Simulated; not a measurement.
# Rh3Au3Sb2, PBEsol: a self-consistent calculation at fixed positions

Program: an electronic-structure code (development build), plane waves with its own PAW datasets. The cell is a known structure type with other elements put in, at an estimated volume. It was generated, and needn't be a real material.

## Input

Lengths are in Å, energies in eV and positions fractional. Keys for the starting density, mixing and convergence are left out.

```yaml
crystal:
  lattice:
    - [2.72707657, 4.7234338, 0.0]
    - [-2.72707657, 4.7234338, 0.0]
    - [-2.72707657, 1.57447496, 6.12036739]
  atoms:
    - { symbol: Rh, position: [0.5, 0.0, 0.5] }
    - { symbol: Rh, position: [0.0813, 0.8374, 0.2439] }
    - { symbol: Rh, position: [0.9187, 0.1626, 0.7561] }
    - { symbol: Au, position: [0.5, 0.5, 0.0] }
    - { symbol: Au, position: [0.0, 0.5, 0.0] }
    - { symbol: Au, position: [0.5, 0.0, 0.0] }
    - { symbol: Sb, position: [0.2471, 0.5058, 0.7413] }
    - { symbol: Sb, position: [0.7529, 0.4942, 0.2587] }
kpoints:
  mp_grid: { grid: [4, 4, 3], shift: [0.0, 0.0, 0.5] }
magnetization:
  spin_polarized: false
scf:
  occupations: { method: gaussian, width: 0.0214 }
  lower_state_search: "off"
hamiltonian:
  pseudopotentials: { kind: paw }
  xc: pbesol
basis:
  ecutwfc: 420
```

## Result

- Free energy: -70839.5037 eV per cell, -8854.9380 eV per atom (its zero depends on the PAW datasets)
- Energy extrapolated to zero smearing: -70839.5028 eV per cell
- Valence electrons: 138
- k-points at the start of the run: 17
- Spin: not polarised

Electrons near each atom are the smooth valence density's integral over a sphere (radii in Å: Rh 1.40, Au 1.40, Sb 1.40). The spheres may overlap, only waves up to 11 Å⁻¹ are summed, and the values aren't ionic charges.

| Atom | Electrons |
|---|---|
| Rh 1 | 15.67 |
| Rh 2 | 15.85 |
| Rh 3 | 15.85 |
| Au 4 | 18.56 |
| Au 5 | 18.56 |
| Au 6 | 18.56 |
| Sb 7 | 14.06 |
| Sb 8 | 14.06 |

Long-wave Fourier components of the smooth valence density, as its integral over the cell times exp(-iG·r), in electrons:

| h k l | d, Å | Re | Im |
|---|---|---|---|
| 0 0 1 | 6.120 | 34.7 | 0.00 |
| 1 0 0 | 4.574 | -4.49 | 0.00 |
| 0 1 1 | 4.574 | -4.49 | 0.00 |
| 1 1 0 | 4.574 | -4.49 | 0.00 |
| 1 0 -1 | 4.200 | -9.58 | 0.00 |
| 0 1 0 | 4.200 | -9.58 | 0.00 |
| 1 1 1 | 4.200 | -9.58 | 0.00 |
| 0 1 2 | 3.292 | 7.35 | 0.00 |
| 1 0 1 | 3.292 | 7.34 | 0.00 |
| 1 1 -1 | 3.292 | 7.34 | 0.00 |
| 0 0 2 | 3.060 | 7.06 | 0.00 |
| 0 1 -1 | 2.899 | -37.4 | 0.00 |
| 1 0 -2 | 2.899 | -37.4 | 0.00 |
| 1 1 2 | 2.899 | -37.4 | 0.00 |

This state isn't known to be the ground state.
